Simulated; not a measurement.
# PdMn, a composed functional: a self-consistent calculation at fixed positions

Program: an electronic-structure code (development build), plane waves with its own PAW datasets. The cell matches entry 1522069 of the Crystallography Open Database, at 1.605 times its volume per atom.

## Input

Lengths are in Å, energies in eV and positions fractional. Keys for the starting density, mixing and convergence are left out.

```yaml
crystal:
  lattice:
    - [3.199675, 0.0, 0.0]
    - [0.0, 3.199675, 0.0]
    - [0.0, 0.0, 3.199675]
  atoms:
    - { symbol: Pd, position: [0.5, 0.5, 0.5] }
    - { symbol: Mn, position: [0.0, 0.0, 0.0] }
kpoints:
  mp_grid: { grid: [4, 4, 4], shift: [0, 0, 0] }
magnetization:
  spin_polarized: false
scf:
  occupations: { method: fermi_dirac }
hamiltonian:
  pseudopotentials: { kind: paw }
  xc: { preset: r2scan0, exx: 0.394 }
basis:
  ecutwfc: 500
```

## Result

The hybrid ran on the mesh above. Its free energy and density were then corrected to a 6×6×6 mesh, by adding the change that an r2SCAN run showed between the two meshes.

- Free energy: -10880.9399 eV per cell, -5440.4699 eV per atom (its zero depends on the PAW datasets)
- Valence electrons: 33
- k-points at the start of the run: 10
- Spin: not polarised

Electrons near each atom are the smooth valence density's integral over a sphere (radii in Å: Pd 1.40, Mn 1.40). The spheres may overlap, only waves up to 11 Å⁻¹ are summed, and the values aren't ionic charges.

| Atom | Electrons |
|---|---|
| Pd 1 | 17.40 |
| Mn 2 | 13.96 |

Long-wave Fourier components of the smooth valence density, as its integral over the cell times exp(-iG·r), in electrons:

| h k l | d, Å | Re | Im |
|---|---|---|---|
| 0 0 1 | 3.200 | -1.65 | 0.00 |
| 0 1 0 | 3.200 | -1.65 | 0.00 |
| 1 0 0 | 3.200 | -1.65 | 0.00 |
| 0 1 1 | 2.263 | 17.1 | 0.00 |
| 0 1 -1 | 2.263 | 17.1 | 0.00 |
| 1 0 1 | 2.263 | 17.1 | 0.00 |
| 1 0 -1 | 2.263 | 17.1 | 0.00 |
| 1 1 0 | 2.263 | 17.1 | 0.00 |
| 1 -1 0 | 2.263 | 17.1 | 0.00 |
| 1 1 1 | 1.847 | 0.34 | 0.00 |
| 1 1 -1 | 1.847 | 0.34 | 0.00 |
| 1 -1 1 | 1.847 | 0.34 | 0.00 |
| 1 -1 -1 | 1.847 | 0.34 | 0.00 |
| 0 0 2 | 1.600 | 10.8 | 0.00 |

This state isn't known to be the ground state.
